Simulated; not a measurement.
# HfCo2Sn, r2SCAN: a self-consistent calculation at fixed positions

Program: an electronic-structure code (development build), plane waves with its own PAW datasets. The cell is strained, with displaced atoms. It was generated, and needn't be a real material.

## Input

Lengths are in Å, energies in eV and positions fractional. Keys for the starting density, mixing and convergence are left out.

```yaml
crystal:
  lattice:
    - [-0.003891, 3.116092, 3.150515]
    - [3.112023, 0.00397, 3.142654]
    - [3.102466, 3.098674, 0.013527]
  atoms:
    - { symbol: Hf, position: [0.005891, 0.024768, 0.969609] }
    - { symbol: Co, position: [0.190367, 0.247356, 0.258467] }
    - { symbol: Co, position: [0.744205, 0.803543, 0.758703] }
    - { symbol: Sn, position: [0.469105, 0.551659, 0.524384] }
kpoints:
  mp_grid: { grid: [5, 5, 5], shift: [0.0, 0.0, 0.5] }
magnetization:
  spin_polarized: false
scf:
  occupations: { method: fermi_dirac }
  lower_state_search: "off"
hamiltonian:
  pseudopotentials: { kind: paw }
  xc: r2scan
basis:
  ecutwfc: 500
```

## Result

- Free energy: -32035.2265 eV per cell, -8008.8066 eV per atom (its zero depends on the PAW datasets)
- Energy extrapolated to zero smearing: -32035.1633 eV per cell
- Valence electrons: 74
- k-points at the start of the run: 63
- Spin: not polarised

Electrons near each atom are the smooth valence density's integral over a sphere (radii in Å: Hf 1.40, Co 1.39, Sn 1.40). The spheres may overlap, only waves up to 11 Å⁻¹ are summed, and the values aren't ionic charges.

| Atom | Electrons |
|---|---|
| Hf 1 | 24.17 |
| Co 2 | 16.96 |
| Co 3 | 16.91 |
| Sn 4 | 12.57 |

Long-wave Fourier components of the smooth valence density, as the integral over the cell of the density times exp(-iG·r), in electrons:

| h k l | d, Å | Re | Im |
|---|---|---|---|
| 1 0 0 | 3.612 | 14.7 | -1.60 |
| 1 1 1 | 3.606 | 0.92 | 2.68 |
| 0 1 0 | 3.600 | 15.0 | -0.77 |
| 0 0 1 | 3.585 | 9.71 | 5.12 |
| 1 1 0 | 3.140 | 1.64 | -5.69 |
| 0 1 1 | 3.109 | 0.42 | 2.18 |
| 1 0 1 | 3.105 | 0.84 | -0.77 |
| 2 1 1 | 2.216 | 37.2 | 2.50 |
| 1 2 1 | 2.211 | 35.9 | -8.50 |
| 1 0 -1 | 2.207 | 38.5 | 4.23 |
| 1 -1 0 | 2.202 | 37.9 | 11.9 |
| 0 1 -1 | 2.200 | 38.8 | -7.72 |
| 1 1 2 | 2.192 | 37.8 | -1.18 |
| 2 2 1 | 1.893 | 18.3 | 0.20 |

This state isn't known to be the ground state. Spin polarisation was switched off, and a magnetic state may lie much lower.
